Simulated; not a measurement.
# Re8U4, PBE: a self-consistent calculation at fixed positions

Program: an electronic-structure code (development build), plane waves with its own PAW datasets. The cell matches entry 2310213 of the Crystallography Open Database, at 1.044 times its volume per atom.

## Input

Lengths are in Å, energies in eV and positions fractional. Keys for the starting density, mixing and convergence are left out.

```yaml
crystal:
  lattice:
    - [5.511729, 0.0, 0.0]
    - [-2.755864, 4.773301, 0.0]
    - [0.0, 0.0, 8.685056]
  atoms:
    - { symbol: Re, position: [0.0, 0.0, 0.0] }
    - { symbol: Re, position: [0.0, 0.0, 0.5] }
    - { symbol: U, position: [0.3333, 0.6667, 0.063] }
    - { symbol: U, position: [0.6666, 0.3333, 0.563] }
    - { symbol: U, position: [0.3333, 0.6667, 0.437] }
    - { symbol: U, position: [0.6667, 0.3334, 0.937] }
    - { symbol: Re, position: [0.833, 0.666, 0.25] }
    - { symbol: Re, position: [0.167, 0.833, 0.75] }
    - { symbol: Re, position: [0.334, 0.167, 0.25] }
    - { symbol: Re, position: [0.167, 0.334, 0.75] }
    - { symbol: Re, position: [0.833, 0.167, 0.25] }
    - { symbol: Re, position: [0.666, 0.833, 0.75] }
kpoints:
  mp_grid: { grid: [4, 4, 2], shift: [0.0, 0.0, 0.5] }
magnetization:
  spin_polarized: false
scf:
  occupations: { method: fermi_dirac }
  lower_state_search: "off"
hamiltonian:
  pseudopotentials: { kind: paw }
  xc: pbe
basis:
  ecutwfc: 420
```

## Result

- Free energy: -143306.0693 eV per cell, -11942.1724 eV per atom (its zero depends on the PAW datasets)
- Energy extrapolated to zero smearing: -143305.5813 eV per cell
- Valence electrons: 176
- k-points at the start of the run: 10
- Spin: not polarised

Electrons near each atom are the smooth valence density's integral over a sphere (radii in Å: Re 1.40, U 1.40). The spheres may overlap, only waves up to 11 Å⁻¹ are summed, and the values aren't ionic charges.

| Atom | Electrons |
|---|---|
| Re 1 | 13.79 |
| Re 2 | 13.79 |
| U 3 | 10.95 |
| U 4 | 10.95 |
| U 5 | 10.95 |
| U 6 | 10.95 |
| Re 7 | 13.76 |
| Re 8 | 13.76 |
| Re 9 | 13.76 |
| Re 10 | 13.76 |
| Re 11 | 13.76 |
| Re 12 | 13.76 |

Long-wave Fourier components of the smooth valence density, as the integral over the cell of the density times exp(-iG·r), in electrons:

| h k l | d, Å | Re | Im |
|---|---|---|---|
| 0 1 0 | 4.773 | 16.0 | 0.00 |
| 1 0 0 | 4.773 | 16.0 | 0.00 |
| 1 -1 0 | 4.773 | 16.0 | -0.01 |
| 0 0 2 | 4.343 | -20.0 | 0.00 |
| 0 1 1 | 4.183 | -7.68 | 0.00 |
| 0 1 -1 | 4.183 | 7.67 | 0.00 |
| 1 0 1 | 4.183 | 7.68 | 0.00 |
| 1 0 -1 | 4.183 | -7.67 | 0.00 |
| 1 -1 1 | 4.183 | -7.67 | 0.00 |
| 1 -1 -1 | 4.183 | 7.67 | 0.00 |
| 0 1 2 | 3.212 | 0.52 | 0.00 |
| 0 1 -2 | 3.212 | 0.52 | 0.00 |
| 1 0 2 | 3.212 | 0.52 | 0.00 |
| 1 0 -2 | 3.212 | 0.52 | 0.00 |

This state isn't known to be the ground state.
